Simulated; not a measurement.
# Rb2Cl6Re, PBE: a self-consistent calculation at fixed positions

Program: an electronic-structure code (development build), plane waves with its own PAW datasets. The cell is a known structure type with other elements put in, then strained and with its atoms displaced. It was generated, and needn't be a real material.

## Input

Lengths are in Å, energies in eV and positions fractional. Keys for the starting density, mixing and convergence are left out.

```yaml
crystal:
  lattice:
    - [-0.081073, 5.003524, 4.761205]
    - [5.174563, -0.003742, 4.683873]
    - [5.174701, 4.926331, -0.00388]
  atoms:
    - { symbol: Rb, position: [0.257864, 0.246792, 0.240845] }
    - { symbol: Rb, position: [0.743837, 0.726533, 0.775234] }
    - { symbol: Cl, position: [0.777881, 0.224337, 0.238373] }
    - { symbol: Cl, position: [0.216384, 0.7638, 0.218896] }
    - { symbol: Cl, position: [0.245705, 0.756473, 0.770331] }
    - { symbol: Cl, position: [0.782093, 0.228443, 0.769278] }
    - { symbol: Cl, position: [0.250554, 0.223285, 0.774023] }
    - { symbol: Cl, position: [0.765071, 0.743238, 0.231819] }
    - { symbol: Re, position: [0.019664, 0.998276, 0.982297] }
kpoints:
  mp_grid: { grid: [3, 3, 3], shift: [0.5, 0.0, 0.0] }
magnetization:
  spin_polarized: false
scf:
  occupations: { method: fermi_dirac, width: 0.0171 }
  lower_state_search: "off"
hamiltonian:
  pseudopotentials: { kind: paw }
  xc: pbe
basis:
  ecutwfc: 420
```

## Result

- Free energy: -23889.8456 eV per cell, -2654.4273 eV per atom (its zero depends on the PAW datasets)
- Energy extrapolated to zero smearing: -23889.8350 eV per cell
- Valence electrons: 75
- k-points at the start of the run: 14
- Spin: not polarised

Electrons near each atom are the smooth valence density's integral over a sphere (radii in Å: Rb 1.40, Cl 1.28, Re 1.40). The spheres may overlap, only waves up to 11 Å⁻¹ are summed, and the values aren't ionic charges.

| Atom | Electrons |
|---|---|
| Rb 1 | 7.45 |
| Rb 2 | 7.45 |
| Cl 3 | 6.22 |
| Cl 4 | 6.41 |
| Cl 5 | 6.27 |
| Cl 6 | 6.33 |
| Cl 7 | 6.39 |
| Cl 8 | 6.25 |
| Re 9 | 14.02 |

Long-wave Fourier components of the smooth valence density, as its integral over the cell times exp(-iG·r), in electrons:

| h k l | d, Å | Re | Im |
|---|---|---|---|
| 1 0 0 | 5.814 | 15.8 | -1.51 |
| 0 0 1 | 5.695 | 18.3 | 1.20 |
| 1 1 1 | 5.693 | 16.1 | 0.17 |
| 0 1 0 | 5.690 | 14.6 | 0.27 |
| 0 1 1 | 5.214 | 9.83 | 2.31 |
| 1 0 1 | 4.966 | 10.5 | -1.70 |
| 1 1 0 | 4.724 | 9.57 | -2.72 |
| 1 -1 0 | 3.624 | 11.5 | -2.22 |
| 1 1 2 | 3.568 | 11.6 | 0.76 |
| 1 0 -1 | 3.529 | 10.7 | -1.40 |
| 1 2 1 | 3.473 | 10.7 | 0.55 |
| 2 1 1 | 3.448 | 11.4 | -2.35 |
| 0 1 -1 | 3.397 | 10.7 | 0.16 |
| 1 -1 -1 | 3.133 | 8.83 | -2.06 |

This state isn't known to be the ground state.
